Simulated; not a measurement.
# CaCo2P2N8, r2SCAN: a self-consistent calculation at fixed positions

Program: an electronic-structure code (development build), plane waves with its own PAW datasets. The cell is a known structure type with other elements put in, at an estimated volume. It was generated, and needn't be a real material.

## Input

Lengths are in Å, energies in eV and positions fractional. Keys for the starting density, mixing and convergence are left out.

```yaml
crystal:
  lattice:
    - [4.833242, 0.0, 0.0]
    - [-2.416621, 4.185711, 0.0]
    - [-2.416621, 1.395234, 7.703215]
  atoms:
    - { symbol: Ca, position: [0.0, 0.0, 0.0] }
    - { symbol: Co, position: [0.17021, 0.82979, 0.51063] }
    - { symbol: Co, position: [0.82979, 0.17021, 0.48937] }
    - { symbol: P, position: [0.57459, 0.42541, 0.72387] }
    - { symbol: P, position: [0.42541, 0.57459, 0.27613] }
    - { symbol: "N", position: [0.63963, 0.36037, 0.91899] }
    - { symbol: "N", position: [0.36037, 0.63963, 0.08101] }
    - { symbol: "N", position: [0.56509, 0.15041, 0.65877] }
    - { symbol: "N", position: [0.84959, 0.75591, 0.65877] }
    - { symbol: "N", position: [0.24409, 0.43491, 0.65877] }
    - { symbol: "N", position: [0.43491, 0.84959, 0.34123] }
    - { symbol: "N", position: [0.15041, 0.24409, 0.34123] }
    - { symbol: "N", position: [0.75591, 0.56509, 0.34123] }
kpoints:
  mp_grid: { grid: [5, 5, 3], shift: [0.5, 0.5, 0.5] }
magnetization:
  spin_polarized: false
scf:
  occupations: { method: fermi_dirac }
  lower_state_search: "off"
hamiltonian:
  pseudopotentials: { kind: paw }
  xc: r2scan
basis:
  ecutwfc: 500
```

## Result

- Free energy: -16675.5141 eV per cell, -1282.7319 eV per atom (its zero depends on the PAW datasets)
- Energy extrapolated to zero smearing: -16675.3880 eV per cell
- Valence electrons: 94
- k-points at the start of the run: 38
- Spin: not polarised

Electrons near each atom are the smooth valence density's integral over a sphere (radii in Å: Ca 1.40, Co 1.39, P 1.39, N 1.02). The spheres may overlap, only waves up to 11 Å⁻¹ are summed, and the values aren't ionic charges.

| Atom | Electrons |
|---|---|
| Ca 1 | 8.16 |
| Co 2 | 16.82 |
| Co 3 | 16.82 |
| P 4 | 9.23 |
| P 5 | 9.23 |
| N 6 | 4.98 |
| N 7 | 4.98 |
| N 8 | 5.03 |
| N 9 | 5.03 |
| N 10 | 5.03 |
| N 11 | 5.03 |
| N 12 | 5.03 |
| N 13 | 5.03 |

Long-wave Fourier components of the smooth valence density, as its integral over the cell times exp(-iG·r), in electrons:

| h k l | d, Å | Re | Im |
|---|---|---|---|
| 0 0 1 | 7.703 | -31.6 | 0.00 |
| 0 1 0 | 4.119 | 7.85 | 0.00 |
| 1 0 0 | 4.119 | 7.85 | 0.00 |
| 1 -1 -1 | 4.119 | 7.86 | 0.00 |
| 1 0 -1 | 3.936 | -4.21 | 0.00 |
| 1 -1 0 | 3.936 | -4.20 | 0.00 |
| 0 1 1 | 3.936 | -4.21 | 0.00 |
| 0 0 2 | 3.852 | 23.6 | 0.00 |
| 0 1 -1 | 3.390 | -13.3 | 0.00 |
| 1 0 1 | 3.390 | -13.3 | 0.00 |
| 1 -1 -2 | 3.390 | -13.3 | 0.00 |
| 1 0 -2 | 3.103 | 24.8 | 0.00 |
| 1 -1 1 | 3.103 | 24.8 | 0.00 |
| 0 1 2 | 3.103 | 24.8 | 0.00 |

This state isn't known to be the ground state.
